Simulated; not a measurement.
# N6Bi4Li2, a composed functional: a self-consistent calculation at fixed positions

Program: an electronic-structure code (development build), plane waves with its own PAW datasets. The cell is a known structure type with other elements put in, at an estimated volume. It was generated, and needn't be a real material.

## Input

Lengths are in Å, energies in eV and positions fractional. Keys for the starting density, mixing and convergence are left out.

```yaml
crystal:
  lattice:
    - [0.0, 0.0, 5.961871]
    - [6.255043, 0.0, 0.0]
    - [3.127522, 5.206428, -2.980935]
  atoms:
    - { symbol: "N", position: [0.5, 0.0, 0.5] }
    - { symbol: "N", position: [0.0, 0.0, 0.5] }
    - { symbol: "N", position: [0.0, 0.5, 0.5] }
    - { symbol: "N", position: [0.5, 0.5, 0.5] }
    - { symbol: Bi, position: [0.0945, 0.2323, 0.189] }
    - { symbol: Bi, position: [0.9055, 0.7677, 0.811] }
    - { symbol: Bi, position: [0.4055, 0.4213, 0.811] }
    - { symbol: Bi, position: [0.5945, 0.5787, 0.189] }
    - { symbol: "N", position: [0.0, 0.0, 0.0] }
    - { symbol: "N", position: [0.5, 0.0, 0.0] }
    - { symbol: Li, position: [0.25, 0.5, 0.0] }
    - { symbol: Li, position: [0.75, 0.5, 0.0] }
kpoints:
  mp_grid: { grid: [4, 4, 4], shift: [0.0, 0.0, 0.5] }
magnetization:
  spin_polarized: false
scf:
  occupations: { method: fermi_dirac }
  lower_state_search: "off"
hamiltonian:
  pseudopotentials: { kind: paw }
  xc:
    exchange: { pbe: { weight: 1.0, kappa: 0.75, mu: 0.2646 } }
    correlation: pbesol
basis:
  ecutwfc: 420
```

## Result

- Free energy: -52652.7767 eV per cell, -4387.7314 eV per atom (its zero depends on the PAW datasets)
- Energy extrapolated to zero smearing: -52652.5738 eV per cell
- Valence electrons: 96
- k-points at the start of the run: 17
- Spin: not polarised

Electrons near each atom are the smooth valence density's integral over a sphere (radii in Å: N 1.02, Bi 1.40, Li 1.40). The spheres may overlap, only waves up to 11 Å⁻¹ are summed, and the values aren't ionic charges.

| Atom | Electrons |
|---|---|
| N 1 | 4.48 |
| N 2 | 4.48 |
| N 3 | 4.48 |
| N 4 | 4.48 |
| Bi 5 | 13.06 |
| Bi 6 | 13.06 |
| Bi 7 | 13.06 |
| Bi 8 | 13.06 |
| N 9 | 4.46 |
| N 10 | 4.46 |
| Li 11 | 5.33 |
| Li 12 | 5.33 |

Long-wave Fourier components of the smooth valence density, as its integral over the cell times exp(-iG·r), in electrons:

| h k l | d, Å | Re | Im |
|---|---|---|---|
| 0 1 0 | 5.362 | -14.0 | 0.00 |
| 0 1 1 | 5.362 | -14.0 | 0.00 |
| 0 0 1 | 5.206 | 13.3 | 0.00 |
| 1 1 -1 | 3.323 | 28.2 | 0.00 |
| 1 -1 -2 | 3.323 | -28.2 | 0.00 |
| 1 1 1 | 3.323 | -28.2 | 0.00 |
| 1 -1 0 | 3.323 | 28.2 | 0.00 |
| 0 2 1 | 3.127 | -21.2 | 0.00 |
| 0 1 2 | 3.035 | 5.57 | 0.00 |
| 0 1 -1 | 3.035 | 5.57 | 0.00 |
| 2 0 -1 | 2.981 | 20.6 | 0.00 |
| 0 2 0 | 2.681 | 15.8 | 0.00 |
| 0 2 2 | 2.681 | 15.8 | 0.00 |
| 1 2 0 | 2.676 | -12.8 | 0.00 |

This state isn't known to be the ground state.
